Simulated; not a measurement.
# Ge4S16Sr4Li8, PBEsol: a self-consistent calculation at fixed positions

Program: an electronic-structure code (development build), plane waves with its own PAW datasets. The cell is strained, with displaced atoms. It was generated, and needn't be a real material.

## Input

Lengths are in Å, energies in eV and positions fractional. Keys for the starting density, mixing and convergence are left out.

```yaml
crystal:
  lattice:
    - [-3.576917, 10.204769, 3.934112]
    - [10.308969, -3.43928, 3.673552]
    - [3.415872, 3.278234, -3.757694]
  atoms:
    - { symbol: Ge, position: [0.265874, 0.259265, 0.466092] }
    - { symbol: Ge, position: [0.232005, 0.735086, 0.052538] }
    - { symbol: Ge, position: [0.755255, 0.246989, 0.01872] }
    - { symbol: Ge, position: [0.760875, 0.749052, 0.501727] }
    - { symbol: S, position: [0.073972, 0.274071, 0.691436] }
    - { symbol: S, position: [0.057717, 0.75597, 0.167251] }
    - { symbol: S, position: [0.558312, 0.255841, 0.161173] }
    - { symbol: S, position: [0.570358, 0.759187, 0.676976] }
    - { symbol: S, position: [0.235641, 0.221883, 0.18566] }
    - { symbol: S, position: [0.256573, 0.729426, 0.608482] }
    - { symbol: S, position: [0.741235, 0.244374, 0.643424] }
    - { symbol: S, position: [0.734051, 0.744401, 0.115978] }
    - { symbol: S, position: [0.270269, 0.088029, 0.671728] }
    - { symbol: S, position: [0.250541, 0.541384, 0.162593] }
    - { symbol: S, position: [0.778471, 0.083921, 0.140794] }
    - { symbol: S, position: [0.753359, 0.552773, 0.665256] }
    - { symbol: S, position: [0.432791, 0.431159, 0.541568] }
    - { symbol: S, position: [0.429047, 0.912277, 0.048287] }
    - { symbol: S, position: [0.950515, 0.445338, 0.009874] }
    - { symbol: S, position: [0.924111, 0.918492, 0.536993] }
    - { symbol: Sr, position: [0.013878, 0.014372, 0.012992] }
    - { symbol: Sr, position: [0.992719, 0.497273, 0.498693] }
    - { symbol: Sr, position: [0.48461, 0.996082, 0.486516] }
    - { symbol: Sr, position: [0.495038, 0.499356, 0.986974] }
    - { symbol: Li, position: [0.392261, 0.119822, 0.950315] }
    - { symbol: Li, position: [0.352113, 0.597803, 0.476869] }
    - { symbol: Li, position: [0.893503, 0.153068, 0.476939] }
    - { symbol: Li, position: [0.881142, 0.625658, 0.98588] }
    - { symbol: Li, position: [0.10551, 0.358794, 0.02893] }
    - { symbol: Li, position: [0.120653, 0.893096, 0.484092] }
    - { symbol: Li, position: [0.630421, 0.39211, 0.492907] }
    - { symbol: Li, position: [0.616896, 0.876526, 0.019749] }
kpoints:
  mp_grid: { grid: [2, 2, 3], shift: [0.5, 0.0, 0.5] }
magnetization:
  spin_polarized: false
scf:
  occupations: { method: fermi_dirac }
  lower_state_search: "off"
hamiltonian:
  pseudopotentials: { kind: paw }
  xc: pbesol
basis:
  ecutwfc: 420
```

## Result

- Free energy: -46800.4594 eV per cell, -1462.5144 eV per atom (its zero depends on the PAW datasets)
- Energy extrapolated to zero smearing: -46800.4591 eV per cell
- Valence electrons: 216
- k-points at the start of the run: 6
- Spin: not polarised

Electrons near each atom are the smooth valence density's integral over a sphere (radii in Å: Ge 1.40, S 1.32, Sr 1.40, Li 1.40). The spheres may overlap, only waves up to 11 Å⁻¹ are summed, and the values aren't ionic charges.

| Atom | Electrons |
|---|---|
| Ge 1 | 13.85 |
| Ge 2 | 13.01 |
| Ge 3 | 13.27 |
| Ge 4 | 13.23 |
| S 5 | 5.26 |
| S 6 | 5.37 |
| S 7 | 5.27 |
| S 8 | 5.24 |
| S 9 | 5.81 |
| S 10 | 5.20 |
| S 11 | 5.32 |
| S 12 | 5.25 |
| S 13 | 5.43 |
| S 14 | 5.31 |
| S 15 | 5.49 |
| S 16 | 5.34 |
| S 17 | 5.38 |
| S 18 | 5.33 |
| S 19 | 5.31 |
| S 20 | 5.46 |
| Sr 21 | 7.98 |
| Sr 22 | 8.00 |
| Sr 23 | 7.98 |
| Sr 24 | 7.99 |
| Li 25 | 2.79 |
| Li 26 | 2.81 |
| Li 27 | 2.57 |
| Li 28 | 2.69 |
| Li 29 | 2.90 |
| Li 30 | 2.61 |
| Li 31 | 2.80 |
| Li 32 | 2.75 |

Long-wave Fourier components of the smooth valence density, as its integral over the cell times exp(-iG·r), in electrons:

| h k l | d, Å | Re | Im |
|---|---|---|---|
| 1 0 0 | 10.196 | 2.00 | -2.04 |
| 0 1 0 | 10.099 | -4.45 | -2.55 |
| 1 -1 0 | 9.729 | 0.72 | -0.18 |
| 1 1 0 | 5.946 | -2.56 | 1.96 |
| 0 0 1 | 5.886 | -0.08 | -8.18 |
| 2 -1 0 | 5.720 | -1.66 | 0.86 |
| 1 -2 0 | 5.669 | 0.66 | -1.01 |
| 0 1 1 | 5.620 | 2.15 | -3.66 |
| 1 0 1 | 5.537 | -4.61 | 0.38 |
| 1 -1 -1 | 5.112 | -31.7 | 0.37 |
| 2 0 0 | 5.098 | -28.4 | 4.35 |
| 0 2 0 | 5.050 | -31.1 | -1.50 |
| 1 -1 1 | 4.965 | -30.4 | 8.43 |
| 2 -2 0 | 4.865 | 63.7 | -5.31 |

This state isn't known to be the ground state.
